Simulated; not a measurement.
# Bi, PBE: a self-consistent calculation at fixed positions

Program: an electronic-structure code (development build), plane waves with its own PAW datasets. The cell is a known structure type with other elements put in, then strained and with its atoms displaced. It was generated, and needn't be a real material.

## Input

Lengths are in Å, energies in eV and positions fractional. Keys for the starting density, mixing and convergence are left out.

```yaml
crystal:
  lattice:
    - [0.070252, 2.504379, 2.454618]
    - [2.600283, 0.046304, 2.478566]
    - [2.611096, 2.539139, 0.035492]
  atoms:
    - { symbol: Bi, position: [0.965552, 0.938531, 0.063603] }
kpoints:
  mp_grid: { grid: [6, 6, 6], shift: [0.0, 0.5, 0.5] }
magnetization:
  spin_polarized: false
scf:
  occupations: { method: fermi_dirac }
  lower_state_search: "off"
hamiltonian:
  pseudopotentials: { kind: paw }
  xc: pbe
basis:
  ecutwfc: 420
```

## Result

- Free energy: -12396.3508 eV per cell, -12396.3508 eV per atom (its zero depends on the PAW datasets)
- Energy extrapolated to zero smearing: -12396.3328 eV per cell
- Valence electrons: 15
- k-points at the start of the run: 108
- Spin: not polarised

Electrons near each atom are the smooth valence density's integral over a sphere (radii in Å: Bi 1.40). The spheres may overlap, only waves up to 11 Å⁻¹ are summed, and the values aren't ionic charges.

| Atom | Electrons |
|---|---|
| Bi 1 | 12.73 |

Long-wave Fourier components of the smooth valence density, as its integral over the cell times exp(-iG·r), in electrons:

| h k l | d, Å | Re | Im |
|---|---|---|---|
| 1 1 1 | 2.949 | 7.54 | 1.55 |
| 0 0 1 | 2.894 | 6.94 | -2.93 |
| 0 1 0 | 2.880 | 6.94 | 2.82 |
| 1 0 0 | 2.843 | 7.21 | 1.59 |
| 0 1 1 | 2.569 | 6.51 | -0.09 |
| 1 0 1 | 2.498 | 6.16 | -1.14 |
| 1 1 0 | 2.448 | 5.02 | 3.45 |
| 1 1 2 | 1.820 | 3.57 | -0.71 |
| 1 2 1 | 1.794 | 2.93 | 1.96 |
| 1 -1 0 | 1.763 | 3.35 | -0.57 |
| 2 1 1 | 1.752 | 3.06 | 1.36 |
| 1 0 -1 | 1.752 | 2.73 | 1.94 |
| 0 1 -1 | 1.745 | 2.34 | 2.35 |
| 1 2 2 | 1.563 | 2.44 | 0.47 |

This state isn't known to be the ground state.
